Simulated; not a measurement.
# Se4O8Yb8Cl, PBE: a self-consistent calculation at fixed positions

Program: an electronic-structure code (development build), plane waves with its own PAW datasets. The cell is a crystal's, with a point defect. It was generated, and needn't be a real material.

## Input

Lengths are in Å, energies in eV and positions fractional. Keys for the starting density, mixing and convergence are left out.

```yaml
crystal:
  lattice:
    - [3.842319, 6.665821, 0.040765]
    - [-3.787839, 6.634367, -0.027526]
    - [0.0608, 0.006805, 6.868804]
  atoms:
    - { symbol: Se, position: [0.992402, 0.999734, 0.006479] }
    - { symbol: Se, position: [0.996199, 0.508689, 0.997876] }
    - { symbol: Se, position: [0.493607, 0.992795, 0.991019] }
    - { symbol: Se, position: [0.499579, 0.501638, 0.984614] }
    - { symbol: O, position: [0.163048, 0.174633, 0.621115] }
    - { symbol: O, position: [0.160224, 0.666526, 0.622405] }
    - { symbol: O, position: [0.66217, 0.172781, 0.627544] }
    - { symbol: O, position: [0.65717, 0.669824, 0.619325] }
    - { symbol: O, position: [0.330982, 0.342057, 0.381329] }
    - { symbol: O, position: [0.326096, 0.834414, 0.378466] }
    - { symbol: O, position: [0.84101, 0.32695, 0.385068] }
    - { symbol: O, position: [0.829347, 0.844003, 0.377722] }
    - { symbol: Yb, position: [0.173414, 0.165249, 0.287952] }
    - { symbol: Yb, position: [0.169733, 0.664179, 0.294756] }
    - { symbol: Yb, position: [0.666598, 0.172743, 0.283584] }
    - { symbol: Yb, position: [0.6714, 0.667999, 0.289708] }
    - { symbol: Yb, position: [0.331722, 0.322921, 0.720728] }
    - { symbol: Yb, position: [0.334382, 0.829476, 0.713347] }
    - { symbol: Yb, position: [0.826953, 0.343209, 0.699865] }
    - { symbol: Yb, position: [0.827806, 0.833965, 0.71933] }
    - { symbol: Cl, position: [0.644171, 0.705304, 0.885899] }
kpoints:
  mp_grid: { grid: [3, 3, 3], shift: [0.5, 0.0, 0.0] }
magnetization:
  spin_polarized: false
scf:
  occupations: { method: fermi_dirac }
  lower_state_search: "off"
hamiltonian:
  pseudopotentials: { kind: paw }
  xc: pbe
basis:
  ecutwfc: 420
```

## Result

- Free energy: -137878.6177 eV per cell, -6565.6485 eV per atom (its zero depends on the PAW datasets)
- Energy extrapolated to zero smearing: -137877.8674 eV per cell
- Valence electrons: 311
- k-points at the start of the run: 14
- Spin: not polarised

Electrons near each atom are the smooth valence density's integral over a sphere (radii in Å: Se 1.40, O 0.95, Yb 1.40, Cl 1.28). The spheres may overlap, only waves up to 11 Å⁻¹ are summed, and the values aren't ionic charges.

| Atom | Electrons |
|---|---|
| Se 1 | 15.12 |
| Se 2 | 15.19 |
| Se 3 | 15.50 |
| Se 4 | 15.20 |
| O 5 | 5.68 |
| O 6 | 5.66 |
| O 7 | 5.66 |
| O 8 | 5.80 |
| O 9 | 5.67 |
| O 10 | 5.68 |
| O 11 | 5.70 |
| O 12 | 5.67 |
| Yb 13 | 22.09 |
| Yb 14 | 22.12 |
| Yb 15 | 22.07 |
| Yb 16 | 22.12 |
| Yb 17 | 22.11 |
| Yb 18 | 22.25 |
| Yb 19 | 22.23 |
| Yb 20 | 22.24 |
| Cl 21 | 7.11 |

Long-wave Fourier components of the smooth valence density, as the integral over the cell of the density times exp(-iG·r), in electrons:

| h k l | d, Å | Re | Im |
|---|---|---|---|
| 0 0 1 | 6.868 | -11.1 | 6.35 |
| 1 1 0 | 6.650 | -5.37 | -5.45 |
| 1 0 0 | 6.641 | -5.13 | 5.13 |
| 0 1 0 | 6.594 | -2.66 | 6.80 |
| 1 0 1 | 4.814 | -6.59 | -2.54 |
| 0 1 -1 | 4.791 | 5.09 | 7.73 |
| 1 1 1 | 4.782 | -0.04 | -4.58 |
| 1 1 -1 | 4.773 | -7.11 | 3.68 |
| 1 0 -1 | 4.736 | -0.40 | 8.69 |
| 0 1 1 | 4.723 | -3.15 | 3.23 |
| 2 1 0 | 3.847 | 4.00 | 4.11 |
| 1 2 0 | 3.820 | 4.06 | -0.85 |
| 1 -1 0 | 3.814 | 4.17 | -0.26 |
| 0 0 2 | 3.434 | -75.6 | 8.99 |

This state isn't known to be the ground state.
